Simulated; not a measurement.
# Ca2Co2As2F2, a composed functional +U: a self-consistent calculation at fixed positions

Program: an electronic-structure code (development build), plane waves with its own PAW datasets. The cell is a known structure type with other elements put in, then strained and with its atoms displaced. It was generated, and needn't be a real material.

## Input

Lengths are in Å, energies in eV and positions fractional. Keys for the starting density, mixing and convergence are left out.

```yaml
crystal:
  lattice:
    - [3.890977, -0.021337, -0.000561]
    - [-0.021337, 3.904845, -0.00068]
    - [-0.00117, -0.001417, 8.086307]
  atoms:
    - { symbol: Ca, position: [0.253753, 0.255082, 0.139203] }
    - { symbol: Ca, position: [0.769765, 0.780311, 0.858623] }
    - { symbol: Co, position: [0.757968, 0.250433, 0.503442] }
    - { symbol: Co, position: [0.252743, 0.742571, 0.50001] }
    - { symbol: As, position: [0.292504, 0.249503, 0.656581] }
    - { symbol: As, position: [0.746507, 0.740939, 0.334104] }
    - { symbol: F, position: [0.737655, 0.276126, 0.002567] }
    - { symbol: F, position: [0.254954, 0.761397, 0.003689] }
kpoints:
  mp_grid: { grid: [5, 5, 3], shift: [0.5, 0.0, 0.0] }
magnetization:
  spin_polarized: false
scf:
  occupations: { method: gaussian, width: 0.1026 }
  lower_state_search: "off"
hamiltonian:
  pseudopotentials: { kind: paw }
  xc: { exchange: r2scan, correlation: pbe }
  hubbard:
    projectors: all-electron-ortho-atomic
    sites: [{ species: Co, l: d, u_eff: 4.21 }]
basis:
  ecutwfc: 500
```

## Result

- Free energy: -25255.9699 eV per cell, -3156.9962 eV per atom (its zero depends on the PAW datasets)
- Energy extrapolated to zero smearing: -25255.9595 eV per cell
- Valence electrons: 98
- k-points at the start of the run: 38
- Spin: not polarised

Electrons near each atom are the smooth valence density's integral over a sphere (radii in Å: Ca 1.40, Co 1.39, As 1.40, F 0.96). The spheres may overlap, only waves up to 11 Å⁻¹ are summed, and the values aren't ionic charges.

| Atom | Electrons |
|---|---|
| Ca 1 | 8.57 |
| Ca 2 | 8.51 |
| Co 3 | 17.01 |
| Co 4 | 16.97 |
| As 5 | 14.47 |
| As 6 | 14.33 |
| F 7 | 6.82 |
| F 8 | 6.82 |

Eigenvalues of the Hubbard occupation matrices (for one spin):

- Co 3 3d: 0.55 0.84 0.86 0.87 0.91
- Co 4 3d: 0.54 0.85 0.86 0.87 0.91

Long-wave Fourier components of the smooth valence density, as its integral over the cell times exp(-iG·r), in electrons:

| h k l | d, Å | Re | Im |
|---|---|---|---|
| 0 0 1 | 8.086 | -22.5 | -0.28 |
| 0 0 2 | 4.043 | 27.7 | -1.78 |
| 0 1 0 | 3.905 | -0.82 | -0.09 |
| 1 0 0 | 3.891 | -2.87 | 0.33 |
| 0 1 -1 | 3.517 | -8.43 | -1.18 |
| 0 1 1 | 3.516 | 10.5 | 2.17 |
| 1 0 -1 | 3.506 | -7.39 | 1.71 |
| 1 0 1 | 3.506 | 9.47 | -1.24 |
| 0 1 -2 | 2.809 | 26.9 | -1.73 |
| 0 1 2 | 2.808 | -28.9 | -0.41 |
| 1 0 -2 | 2.804 | 27.5 | -4.21 |
| 1 0 2 | 2.803 | -25.9 | 1.61 |
| 1 -1 0 | 2.771 | -5.55 | -2.64 |
| 1 1 0 | 2.741 | 5.96 | 2.36 |

This state isn't known to be the ground state.
